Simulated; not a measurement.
# NiSr3O, a composed functional: a self-consistent calculation at fixed positions

Program: an electronic-structure code (development build), plane waves with its own PAW datasets. The cell is a known structure type with other elements put in, at an estimated volume. It was generated, and needn't be a real material.

## Input

Lengths are in Å, energies in eV and positions fractional. Keys for the starting density, mixing and convergence are left out.

```yaml
crystal:
  lattice:
    - [4.98412029, 0.0, 0.0]
    - [0.0, 4.98412029, 0.0]
    - [0.0, 0.0, 4.98412029]
  atoms:
    - { symbol: Ni, position: [0.5, 0.5, 0.5], spin: 2.0 }
    - { symbol: Sr, position: [0.5, 0.0, 0.0], spin: 0.0 }
    - { symbol: Sr, position: [0.0, 0.5, 0.0], spin: 0.0 }
    - { symbol: Sr, position: [0.0, 0.0, 0.5], spin: 0.0 }
    - { symbol: O, position: [0.0, 0.0, 0.0], spin: 0.0 }
kpoints:
  mp_grid: { grid: [4, 4, 4], shift: [0, 0, 0] }
magnetization:
  spin_polarized: true
scf:
  occupations: { method: fermi_dirac, width: 0.0193 }
hamiltonian:
  pseudopotentials: { kind: paw }
  xc: { preset: r2scan0, exx: 0.346 }
basis:
  ecutwfc: 500
```

## Result

- Free energy: -17076.2980 eV per cell, -3415.2596 eV per atom (its zero depends on the PAW datasets)
- Energy extrapolated to zero smearing: -17076.2978 eV per cell
- Valence electrons: 54
- k-points at the start of the run: 10
- Spin: collinear
- Total spin moment of the cell: about -0.8 μB

Electrons near each atom are the smooth valence density's integral over a sphere (radii in Å: Ni 1.38, Sr 1.40, O 0.95). The spheres may overlap, only waves up to 11 Å⁻¹ are summed, and the values aren't ionic charges. The spin moments are the program's own, from other spheres that don't overlap.

| Atom | Electrons | Spin moment, μB |
|---|---|---|
| Ni 1 | 17.15 | 0.75 |
| Sr 2 | 8.11 | -0.07 |
| Sr 3 | 8.10 | -0.07 |
| Sr 4 | 8.10 | -0.07 |
| O 5 | 5.77 | -0.01 |

Long-wave Fourier components of the smooth valence density, as its integral over the cell times exp(-iG·r), in electrons:

| h k l | d, Å | Re | Im |
|---|---|---|---|
| 0 0 1 | 4.984 | -3.61 | 0.00 |
| 0 1 0 | 4.984 | -3.62 | 0.00 |
| 1 0 0 | 4.984 | -3.62 | 0.00 |
| 0 1 1 | 3.524 | 14.2 | 0.00 |
| 0 1 -1 | 3.524 | 14.2 | 0.00 |
| 1 0 1 | 3.524 | 14.2 | 0.00 |
| 1 0 -1 | 3.524 | 14.2 | 0.00 |
| 1 1 0 | 3.524 | 14.2 | 0.00 |
| 1 -1 0 | 3.524 | 14.2 | 0.00 |
| 1 1 1 | 2.878 | -21.9 | 0.00 |
| 1 1 -1 | 2.878 | -21.9 | 0.00 |
| 1 -1 1 | 2.878 | -21.9 | 0.00 |
| 1 -1 -1 | 2.878 | -21.9 | 0.00 |
| 0 0 2 | 2.492 | 27.2 | 0.00 |

This state isn't known to be the ground state.
